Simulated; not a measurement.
# I6Ti2, PBE: a self-consistent calculation at fixed positions

Program: an electronic-structure code (development build), plane waves with its own PAW datasets. The cell is strained, with displaced atoms. It was generated, and needn't be a real material.

## Input

Lengths are in Å, energies in eV and positions fractional. Keys for the starting density, mixing and convergence are left out.

```yaml
crystal:
  lattice:
    - [7.104478, 0.138264, -0.140463]
    - [-3.432498, 5.977103, 0.134572]
    - [-0.128045, 0.067725, 6.360193]
  atoms:
    - { symbol: I, position: [0.325043, 0.004498, 0.258049] }
    - { symbol: I, position: [0.258482, 0.262129, 0.764024] }
    - { symbol: I, position: [0.05753, 0.328016, 0.289301] }
    - { symbol: I, position: [0.667518, 0.038045, 0.760102] }
    - { symbol: I, position: [0.68715, 0.705631, 0.249753] }
    - { symbol: I, position: [0.998463, 0.668145, 0.718005] }
    - { symbol: Ti, position: [0.002567, 0.99508, 0.001776] }
    - { symbol: Ti, position: [0.977578, 0.969619, 0.490098] }
kpoints:
  mp_grid: { grid: [3, 3, 3], shift: [0.5, 0.0, 0.0] }
magnetization:
  spin_polarized: false
scf:
  occupations: { method: fermi_dirac, width: 0.0183 }
  lower_state_search: "off"
hamiltonian:
  pseudopotentials: { kind: paw }
  xc: pbe
basis:
  ecutwfc: 420
```

## Result

- Free energy: -50081.3717 eV per cell, -6260.1715 eV per atom (its zero depends on the PAW datasets)
- Energy extrapolated to zero smearing: -50081.3708 eV per cell
- Valence electrons: 126
- k-points at the start of the run: 14
- Spin: not polarised

Electrons near each atom are the smooth valence density's integral over a sphere (radii in Å: I 1.40, Ti 1.40). The spheres may overlap, only waves up to 11 Å⁻¹ are summed, and the values aren't ionic charges.

| Atom | Electrons |
|---|---|
| I 1 | 15.14 |
| I 2 | 15.28 |
| I 3 | 15.19 |
| I 4 | 15.09 |
| I 5 | 15.21 |
| I 6 | 15.16 |
| Ti 7 | 10.99 |
| Ti 8 | 11.12 |

Long-wave Fourier components of the smooth valence density, as its integral over the cell times exp(-iG·r), in electrons:

| h k l | d, Å | Re | Im |
|---|---|---|---|
| 0 0 1 | 6.355 | -5.06 | -0.67 |
| 1 0 0 | 6.228 | 28.8 | -5.22 |
| 0 1 0 | 6.042 | 30.1 | -2.32 |
| 1 -1 0 | 6.015 | 24.4 | 0.17 |
| 1 0 -1 | 4.503 | -3.23 | -4.24 |
| 1 -1 -1 | 4.471 | -1.10 | 9.04 |
| 0 1 1 | 4.429 | 8.99 | -1.00 |
| 1 0 1 | 4.396 | -8.14 | 3.85 |
| 0 1 -1 | 4.330 | -2.97 | -3.44 |
| 1 -1 1 | 4.272 | 6.07 | -8.07 |
| 1 1 0 | 3.564 | -27.6 | 0.30 |
| 2 -1 0 | 3.548 | -2.76 | -2.16 |
| 1 -2 0 | 3.444 | -16.2 | -3.53 |
| 0 0 2 | 3.178 | -46.4 | 5.94 |

This state isn't known to be the ground state.
